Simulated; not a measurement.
# RhFe, a composed functional: a self-consistent calculation at fixed positions

Program: an electronic-structure code (development build), plane waves with its own PAW datasets. The cell is a slab in vacuum. It was generated, and needn't be a real material.

## Input

Lengths are in Å, energies in eV and positions fractional. Keys for the starting density, mixing and convergence are left out.

```yaml
crystal:
  lattice:
    - [3.006619, 0.0, 0.0]
    - [-0.000423, 3.003023, 0.0]
    - [0.0, 0.0, 18.46898131]
  atoms:
    - { symbol: Rh, position: [0.523054, 0.4882, 0.46023112] }
    - { symbol: Fe, position: [0.980402, 0.99779, 0.53976888] }
kpoints:
  mp_grid: { grid: [6, 6, 1], shift: [0.0, 0.5, 0.0] }
magnetization:
  spin_polarized: false
scf:
  occupations: { method: cold, width: 0.1518 }
  lower_state_search: "off"
hamiltonian:
  pseudopotentials: { kind: paw }
  xc: { exchange: { rpw86: 0.11, pbe: 0.89 }, correlation: pbe }
efield:
  axis: 3
  dipole_correction: true
basis:
  ecutwfc: 420
```

## Result

- Free energy: -10887.2589 eV per cell, -5443.6295 eV per atom (its zero depends on the PAW datasets)
- Energy extrapolated to zero smearing: -10887.2496 eV per cell
- Valence electrons: 33
- k-points at the start of the run: 18
- Spin: not polarised

Electrons near each atom are the smooth valence density's integral over a sphere (radii in Å: Rh 1.40, Fe 1.40). The spheres may overlap, only waves up to 11 Å⁻¹ are summed, and the values aren't ionic charges.

| Atom | Electrons |
|---|---|
| Rh 1 | 15.99 |
| Fe 2 | 15.31 |

Long-wave Fourier components of the smooth valence density, as the integral over the cell of the density times exp(-iG·r), in electrons:

| h k l | d, Å | Re | Im |
|---|---|---|---|
| 0 0 1 | 18.469 | -31.6 | -0.24 |
| 0 0 2 | 9.235 | 27.6 | 0.37 |
| 0 0 3 | 6.156 | -21.8 | -0.33 |
| 0 0 4 | 4.617 | 15.0 | 0.10 |
| 0 0 5 | 3.694 | -8.13 | 0.26 |
| 0 0 6 | 3.078 | 1.86 | -0.68 |
| 1 0 0 | 3.007 | 0.73 | 2.96 |
| 0 1 0 | 3.003 | 0.73 | -0.64 |
| 1 0 1 | 2.968 | -0.70 | 2.43 |
| 1 0 -1 | 2.968 | -0.77 | -8.11 |
| 0 1 1 | 2.964 | -0.97 | 5.92 |
| 0 1 -1 | 2.964 | -0.51 | -4.70 |
| 1 0 2 | 2.859 | 0.70 | -7.46 |
| 1 0 -2 | 2.859 | 0.81 | 12.5 |

This state isn't known to be the ground state. Spin polarisation was switched off, and a magnetic state may lie much lower.
